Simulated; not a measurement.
# V6Te8, a composed functional: a self-consistent calculation at fixed positions

Program: an electronic-structure code (development build), plane waves with its own PAW datasets. The cell is a known structure type with other elements put in, then strained and with its atoms displaced. It was generated, and needn't be a real material.

## Input

Lengths are in Å, energies in eV and positions fractional. Keys for the starting density, mixing and convergence are left out.

```yaml
crystal:
  lattice:
    - [10.114065, 0.083715, -0.381168]
    - [-4.984534, 9.351711, 0.255386]
    - [-0.138115, 0.027113, 3.759055]
  atoms:
    - { symbol: V, position: [0.49072, 0.105546, 0.208803] }
    - { symbol: V, position: [0.39703, 0.491894, 0.765156] }
    - { symbol: V, position: [0.884169, 0.381094, 0.307718] }
    - { symbol: V, position: [0.535786, 0.882304, 0.75052] }
    - { symbol: V, position: [0.623907, 0.499419, 0.226224] }
    - { symbol: V, position: [0.110985, 0.632016, 0.817901] }
    - { symbol: Te, position: [0.352017, 0.285745, 0.24337] }
    - { symbol: Te, position: [0.065437, 0.334135, 0.809354] }
    - { symbol: Te, position: [0.71417, 0.043547, 0.327418] }
    - { symbol: Te, position: [0.644184, 0.698834, 0.72616] }
    - { symbol: Te, position: [0.955692, 0.660174, 0.224686] }
    - { symbol: Te, position: [0.316964, 0.951341, 0.764132] }
    - { symbol: Te, position: [0.321479, 0.653927, 0.24646] }
    - { symbol: Te, position: [0.684371, 0.343306, 0.739601] }
kpoints:
  mp_grid: { grid: [2, 2, 5], shift: [0.0, 0.0, 0.5] }
magnetization:
  spin_polarized: false
scf:
  occupations: { method: cold, width: 0.0132 }
  lower_state_search: "off"
hamiltonian:
  pseudopotentials: { kind: paw }
  xc: { exchange: { b88: 0.43, slater: 0.57 }, correlation: lyp }
basis:
  ecutwfc: 420
```

## Result

- Free energy: -72146.9297 eV per cell, -5153.3521 eV per atom (its zero depends on the PAW datasets)
- Energy extrapolated to zero smearing: -72146.9299 eV per cell
- Valence electrons: 206
- k-points at the start of the run: 12
- Spin: not polarised

Electrons near each atom are the smooth valence density's integral over a sphere (radii in Å: V 1.40, Te 1.40). The spheres may overlap, only waves up to 11 Å⁻¹ are summed, and the values aren't ionic charges.

| Atom | Electrons |
|---|---|
| V 1 | 12.20 |
| V 2 | 12.21 |
| V 3 | 12.09 |
| V 4 | 12.20 |
| V 5 | 12.16 |
| V 6 | 12.26 |
| Te 7 | 14.21 |
| Te 8 | 14.11 |
| Te 9 | 14.25 |
| Te 10 | 14.31 |
| Te 11 | 14.29 |
| Te 12 | 14.30 |
| Te 13 | 14.25 |
| Te 14 | 14.30 |

Long-wave Fourier components of the smooth valence density, as the integral over the cell of the density times exp(-iG·r), in electrons:

| h k l | d, Å | Re | Im |
|---|---|---|---|
| 0 1 0 | 9.392 | -34.8 | 0.40 |
| 1 0 0 | 8.953 | -36.1 | 2.59 |
| 1 -1 0 | 8.829 | -32.4 | 0.71 |
| 1 1 0 | 5.361 | -15.2 | 0.10 |
| 1 -2 0 | 5.281 | -14.3 | 7.07 |
| 2 -1 0 | 5.046 | -17.3 | -1.05 |
| 0 2 0 | 4.696 | 3.56 | -0.52 |
| 2 0 0 | 4.477 | 3.06 | -1.89 |
| 2 -2 0 | 4.414 | -1.69 | 7.07 |
| 0 0 1 | 3.751 | 5.38 | 0.62 |
| 1 -1 -1 | 3.546 | 16.7 | -7.24 |
| 1 2 0 | 3.540 | -23.7 | 2.91 |
| 1 0 -1 | 3.535 | -6.86 | -9.70 |
| 1 -3 0 | 3.502 | -5.47 | -0.47 |

This state isn't known to be the ground state.
